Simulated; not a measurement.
# Tl2K2O2, PBE: a self-consistent calculation at fixed positions

Program: an electronic-structure code (development build), plane waves with its own PAW datasets. The cell is disordered. It was generated, and needn't be a real material.

## Input

Lengths are in Å, energies in eV and positions fractional. Keys for the starting density, mixing and convergence are left out.

```yaml
crystal:
  lattice:
    - [4.374965, -0.553233, 0.523881]
    - [-0.500307, 5.857707, -0.575315]
    - [-0.624554, -0.023611, 5.782786]
  atoms:
    - { symbol: Tl, position: [0.530623, 0.283459, 0.881777] }
    - { symbol: Tl, position: [0.63307, 0.797504, 0.90179] }
    - { symbol: K, position: [0.912241, 0.109699, 0.510916] }
    - { symbol: K, position: [0.048506, 0.594855, 0.218055] }
    - { symbol: O, position: [0.351727, 0.890588, 0.54313] }
    - { symbol: O, position: [0.293985, 0.212549, 0.198369] }
kpoints:
  mp_grid: { grid: [4, 3, 3], shift: [0.5, 0.5, 0.0] }
magnetization:
  spin_polarized: false
scf:
  occupations: { method: fermi_dirac }
  lower_state_search: "off"
hamiltonian:
  pseudopotentials: { kind: paw }
  xc: pbe
basis:
  ecutwfc: 420
```

## Result

- Free energy: -27096.1645 eV per cell, -4516.0274 eV per atom (its zero depends on the PAW datasets)
- Energy extrapolated to zero smearing: -27096.1607 eV per cell
- Valence electrons: 56
- k-points at the start of the run: 18
- Spin: not polarised

Electrons near each atom are the smooth valence density's integral over a sphere (radii in Å: Tl 1.40, K 1.40, O 0.95). The spheres may overlap, only waves up to 11 Å⁻¹ are summed, and the values aren't ionic charges.

| Atom | Electrons |
|---|---|
| Tl 1 | 11.39 |
| Tl 2 | 11.24 |
| K 3 | 7.96 |
| K 4 | 7.90 |
| O 5 | 5.43 |
| O 6 | 5.49 |

Long-wave Fourier components of the smooth valence density, as the integral over the cell of the density times exp(-iG·r), in electrons:

| h k l | d, Å | Re | Im |
|---|---|---|---|
| 0 0 1 | 5.792 | 6.83 | 2.75 |
| 0 1 0 | 5.740 | 6.35 | -2.78 |
| 1 0 0 | 4.333 | -8.35 | 0.62 |
| 0 1 -1 | 4.277 | -7.92 | -5.29 |
| 0 1 1 | 3.903 | -9.67 | 5.73 |
| 1 -1 0 | 3.891 | 0.19 | -1.07 |
| 1 0 -1 | 3.484 | -1.43 | 17.9 |
| 1 0 1 | 3.456 | -21.1 | -7.76 |
| 1 -1 1 | 3.314 | 4.08 | -3.16 |
| 1 -1 -1 | 3.151 | 8.45 | -7.31 |
| 1 1 0 | 3.144 | -6.06 | 2.46 |
| 0 0 2 | 2.896 | 3.36 | 5.24 |
| 0 2 0 | 2.870 | -11.7 | -0.55 |
| 1 1 -1 | 2.831 | -12.5 | 1.76 |

This state isn't known to be the ground state.
